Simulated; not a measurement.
# EuPd3B, a composed functional: a self-consistent calculation at fixed positions

Program: an electronic-structure code (development build), plane waves with its own PAW datasets. The cell matches entry 1511115 of the Crystallography Open Database, at 0.970 times its volume per atom.

## Input

Lengths are in Å, energies in eV and positions fractional. Keys for the starting density, mixing and convergence are left out.

```yaml
crystal:
  lattice:
    - [4.153907, 0.0, 0.0]
    - [0.0, 4.153907, 0.0]
    - [0.0, 0.0, 4.153907]
  atoms:
    - { symbol: Eu, position: [0.0, 0.0, 0.0] }
    - { symbol: Pd, position: [0.0, 0.5, 0.5] }
    - { symbol: Pd, position: [0.5, 0.0, 0.5] }
    - { symbol: Pd, position: [0.5, 0.5, 0.0] }
    - { symbol: B, position: [0.5, 0.5, 0.5] }
kpoints:
  mp_grid: { grid: [3, 3, 3], shift: [0, 0, 0] }
magnetization:
  spin_polarized: false
scf:
  occupations: { method: fermi_dirac, width: 0.0145 }
hamiltonian:
  pseudopotentials: { kind: paw }
  xc: { exchange: pbesol, correlation: pbesol, exx: { coeff: 0.15 } }
basis:
  ecutwfc: 420
```

## Result

The hybrid ran on the mesh above. Its free energy and density were then corrected to a 4×4×4 mesh, by adding the change that a PBEsol run showed between the two meshes.

- Free energy: -29586.7265 eV per cell, -5917.3453 eV per atom (its zero depends on the PAW datasets)
- Valence electrons: 74
- Spin: not polarised

Electrons near each atom are the smooth valence density's integral over a sphere (radii in Å: Eu 1.40, Pd 1.40, B 1.15). The spheres may overlap, only waves up to 11 Å⁻¹ are summed, and the values aren't ionic charges.

| Atom | Electrons |
|---|---|
| Eu 1 | 14.78 |
| Pd 2 | 17.71 |
| Pd 3 | 17.71 |
| Pd 4 | 17.71 |
| B 5 | 3.40 |

Long-wave Fourier components of the smooth valence density, as its integral over the cell times exp(-iG·r), in electrons:

| h k l | d, Å | Re | Im |
|---|---|---|---|
| 0 0 1 | 4.154 | -4.05 | 0.00 |
| 0 1 0 | 4.154 | -4.05 | 0.00 |
| 1 0 0 | 4.154 | -4.05 | 0.00 |
| 0 1 1 | 2.937 | -0.83 | 0.00 |
| 0 1 -1 | 2.937 | -0.88 | 0.00 |
| 1 0 1 | 2.937 | -0.88 | 0.00 |
| 1 0 -1 | 2.937 | -0.83 | 0.00 |
| 1 1 0 | 2.937 | -0.88 | 0.00 |
| 1 -1 0 | 2.937 | -0.83 | 0.00 |
| 1 1 1 | 2.398 | 34.8 | 0.00 |
| 1 1 -1 | 2.398 | 34.8 | 0.00 |
| 1 -1 1 | 2.398 | 34.8 | 0.00 |
| 1 -1 -1 | 2.398 | 34.7 | 0.00 |
| 0 0 2 | 2.077 | 30.1 | 0.00 |

This state isn't known to be the ground state.
